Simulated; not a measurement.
# As2Ag6, LDA: a self-consistent calculation at fixed positions

Program: an electronic-structure code (development build), plane waves with its own PAW datasets. The cell is a known structure type with other elements put in, at an estimated volume. It was generated, and needn't be a real material.

## Input

Lengths are in Å, energies in eV and positions fractional. Keys for the starting density, mixing and convergence are left out.

```yaml
crystal:
  lattice:
    - [4.84026, 0.0, 0.0]
    - [-2.42013, 4.191789, 0.0]
    - [0.0, 0.0, 8.557098]
  atoms:
    - { symbol: As, position: [0.3333, 0.6667, 0.25] }
    - { symbol: As, position: [0.6666, 0.3333, 0.75] }
    - { symbol: Ag, position: [0.0, 0.0, 0.25] }
    - { symbol: Ag, position: [0.0, 0.0, 0.75] }
    - { symbol: Ag, position: [0.3333, 0.6667, 0.583] }
    - { symbol: Ag, position: [0.6666, 0.3333, 0.083] }
    - { symbol: Ag, position: [0.3333, 0.6667, 0.917] }
    - { symbol: Ag, position: [0.6667, 0.3334, 0.417] }
kpoints:
  mp_grid: { grid: [4, 4, 2], shift: [0.0, 0.0, 0.5] }
magnetization:
  spin_polarized: false
scf:
  occupations: { method: fermi_dirac }
  lower_state_search: "off"
hamiltonian:
  pseudopotentials: { kind: paw }
  xc: lda
basis:
  ecutwfc: 420
```

## Result

- Free energy: -54293.1779 eV per cell, -6786.6472 eV per atom (its zero depends on the PAW datasets)
- Energy extrapolated to zero smearing: -54293.1308 eV per cell
- Valence electrons: 144
- k-points at the start of the run: 16
- Spin: not polarised

Electrons near each atom are the smooth valence density's integral over a sphere (radii in Å: As 1.40, Ag 1.40). The spheres may overlap, only waves up to 11 Å⁻¹ are summed, and the values aren't ionic charges.

| Atom | Electrons |
|---|---|
| As 1 | 13.81 |
| As 2 | 13.81 |
| Ag 3 | 17.93 |
| Ag 4 | 17.93 |
| Ag 5 | 17.91 |
| Ag 6 | 17.91 |
| Ag 7 | 17.91 |
| Ag 8 | 17.91 |

Long-wave Fourier components of the smooth valence density, as its integral over the cell times exp(-iG·r), in electrons:

| h k l | d, Å | Re | Im |
|---|---|---|---|
| 0 0 2 | 4.279 | -23.8 | 0.00 |
| 0 1 0 | 4.192 | -11.9 | 0.00 |
| 1 0 0 | 4.192 | -11.9 | -0.01 |
| 1 -1 0 | 4.192 | -11.9 | -0.01 |
| 0 1 1 | 3.764 | -5.24 | 0.00 |
| 0 1 -1 | 3.764 | 5.26 | -0.01 |
| 1 0 1 | 3.764 | 5.25 | -0.01 |
| 1 0 -1 | 3.764 | -5.26 | 0.00 |
| 1 -1 1 | 3.764 | -5.25 | 0.00 |
| 1 -1 -1 | 3.764 | 5.25 | 0.00 |
| 0 1 2 | 2.994 | -27.9 | 0.00 |
| 0 1 -2 | 2.994 | -27.9 | 0.01 |
| 1 0 2 | 2.994 | -27.9 | 0.01 |
| 1 0 -2 | 2.994 | -27.9 | 0.00 |

This state isn't known to be the ground state.
